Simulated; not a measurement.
# Er2In3Rh3, r2SCAN: a self-consistent calculation at fixed positions

Program: an electronic-structure code (development build), plane waves with its own PAW datasets. The cell is a crystal's, with a point defect. It was generated, and needn't be a real material.

## Input

Lengths are in Å, energies in eV and positions fractional. Keys for the starting density, mixing and convergence are left out.

```yaml
crystal:
  lattice:
    - [7.549274, -0.050336, 0.02584]
    - [-3.81823, 6.339335, -0.003624]
    - [0.013289, 0.00552, 3.843346]
  atoms:
    - { symbol: Er, position: [0.58468, 0.003269, 0.507489] }
    - { symbol: Er, position: [0.0058, 0.589896, 0.500159] }
    - { symbol: In, position: [0.227636, 0.989854, 0.0026] }
    - { symbol: In, position: [0.759613, 0.755691, 0.998285] }
    - { symbol: In, position: [0.002025, 0.24808, 0.999038] }
    - { symbol: Rh, position: [0.996665, 0.003416, 0.505934] }
    - { symbol: Rh, position: [0.334263, 0.675846, 0.992941] }
    - { symbol: Rh, position: [0.661782, 0.33198, 0.988421] }
kpoints:
  mp_grid: { grid: [3, 3, 5], shift: [0.0, 0.5, 0.0] }
magnetization:
  spin_polarized: false
scf:
  occupations: { method: fermi_dirac }
  lower_state_search: standard
hamiltonian:
  pseudopotentials: { kind: paw }
  xc: r2scan
basis:
  ecutwfc: 500
```

## Result

- Free energy: -60277.3971 eV per cell, -7534.6746 eV per atom (its zero depends on the PAW datasets)
- Energy extrapolated to zero smearing: -60276.9827 eV per cell
- Valence electrons: 134
- k-points at the start of the run: 23
- Spin: not polarised

Electrons near each atom are the smooth valence density's integral over a sphere (radii in Å: Er 1.40, In 1.40, Rh 1.40). The spheres may overlap, only waves up to 11 Å⁻¹ are summed, and the values aren't ionic charges.

| Atom | Electrons |
|---|---|
| Er 1 | 20.01 |
| Er 2 | 20.01 |
| In 3 | 11.63 |
| In 4 | 11.60 |
| In 5 | 11.62 |
| Rh 6 | 16.54 |
| Rh 7 | 16.20 |
| Rh 8 | 16.17 |

Long-wave Fourier components of the smooth valence density, as its integral over the cell times exp(-iG·r), in electrons:

| h k l | d, Å | Re | Im |
|---|---|---|---|
| 1 -1 0 | 6.518 | -22.2 | -0.48 |
| 1 0 0 | 6.441 | 15.8 | 9.32 |
| 0 1 0 | 6.314 | 15.6 | 10.8 |
| 0 0 1 | 3.843 | 6.63 | 2.79 |
| 2 -1 0 | 3.774 | 23.9 | -4.02 |
| 1 -2 0 | 3.698 | 21.8 | 7.17 |
| 1 1 0 | 3.655 | 3.10 | 0.85 |
| 1 -1 1 | 3.317 | 11.8 | -1.69 |
| 1 0 1 | 3.311 | -16.7 | -8.50 |
| 1 -1 -1 | 3.304 | 12.2 | -0.04 |
| 1 0 -1 | 3.290 | -14.9 | -6.81 |
| 0 1 1 | 3.287 | -16.0 | -6.44 |
| 0 1 -1 | 3.279 | -16.4 | -7.19 |
| 2 -2 0 | 3.259 | 8.33 | -0.81 |

This state isn't known to be the ground state.
